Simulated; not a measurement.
# Pa, PBE: a self-consistent calculation at fixed positions

Program: an electronic-structure code (development build), plane waves with its own PAW datasets. The cell is a known structure type with other elements put in, then strained and with its atoms displaced. It was generated, and needn't be a real material.

## Input

Lengths are in Å, energies in eV and positions fractional. Keys for the starting density, mixing and convergence are left out.

```yaml
crystal:
  lattice:
    - [-0.048158, 2.348066, 2.429755]
    - [2.392538, -0.059549, 2.441146]
    - [2.374201, 2.34112, -0.041213]
  atoms:
    - { symbol: Pa, position: [0.007952, 0.018618, 0.005761] }
kpoints:
  mp_grid: { grid: [6, 6, 6], shift: [0.5, 0.5, 0.0] }
magnetization:
  spin_polarized: false
scf:
  occupations: { method: fermi_dirac }
  lower_state_search: "off"
hamiltonian:
  pseudopotentials: { kind: paw }
  xc: pbe
basis:
  ecutwfc: 420
```

## Result

- Free energy: -13647.7735 eV per cell, -13647.7735 eV per atom (its zero depends on the PAW datasets)
- Energy extrapolated to zero smearing: -13647.7406 eV per cell
- Valence electrons: 13
- k-points at the start of the run: 108
- Spin: not polarised

Electrons near each atom are the smooth valence density's integral over a sphere (radii in Å: Pa 1.40). The spheres may overlap, only waves up to 11 Å⁻¹ are summed, and the values aren't ionic charges.

| Atom | Electrons |
|---|---|
| Pa 1 | 9.82 |

Long-wave Fourier components of the smooth valence density, as its integral over the cell times exp(-iG·r), in electrons:

| h k l | d, Å | Re | Im |
|---|---|---|---|
| 0 1 0 | 2.820 | 4.08 | -0.48 |
| 1 0 0 | 2.802 | 4.05 | -0.20 |
| 0 0 1 | 2.790 | 4.01 | -0.14 |
| 1 1 1 | 2.727 | 3.74 | -0.77 |
| 1 1 0 | 2.455 | 2.94 | -0.49 |
| 0 1 1 | 2.407 | 2.81 | -0.43 |
| 1 0 1 | 2.373 | 2.74 | -0.24 |
| 1 0 -1 | 1.730 | 0.90 | -0.01 |
| 0 1 -1 | 1.726 | 0.89 | -0.07 |
| 1 -1 0 | 1.714 | 0.84 | 0.06 |
| 1 2 1 | 1.708 | 0.80 | -0.27 |
| 2 1 1 | 1.688 | 0.76 | -0.20 |
| 1 1 2 | 1.667 | 0.69 | -0.17 |
| 1 1 -1 | 1.484 | 0.18 | -0.02 |

This state isn't known to be the ground state.
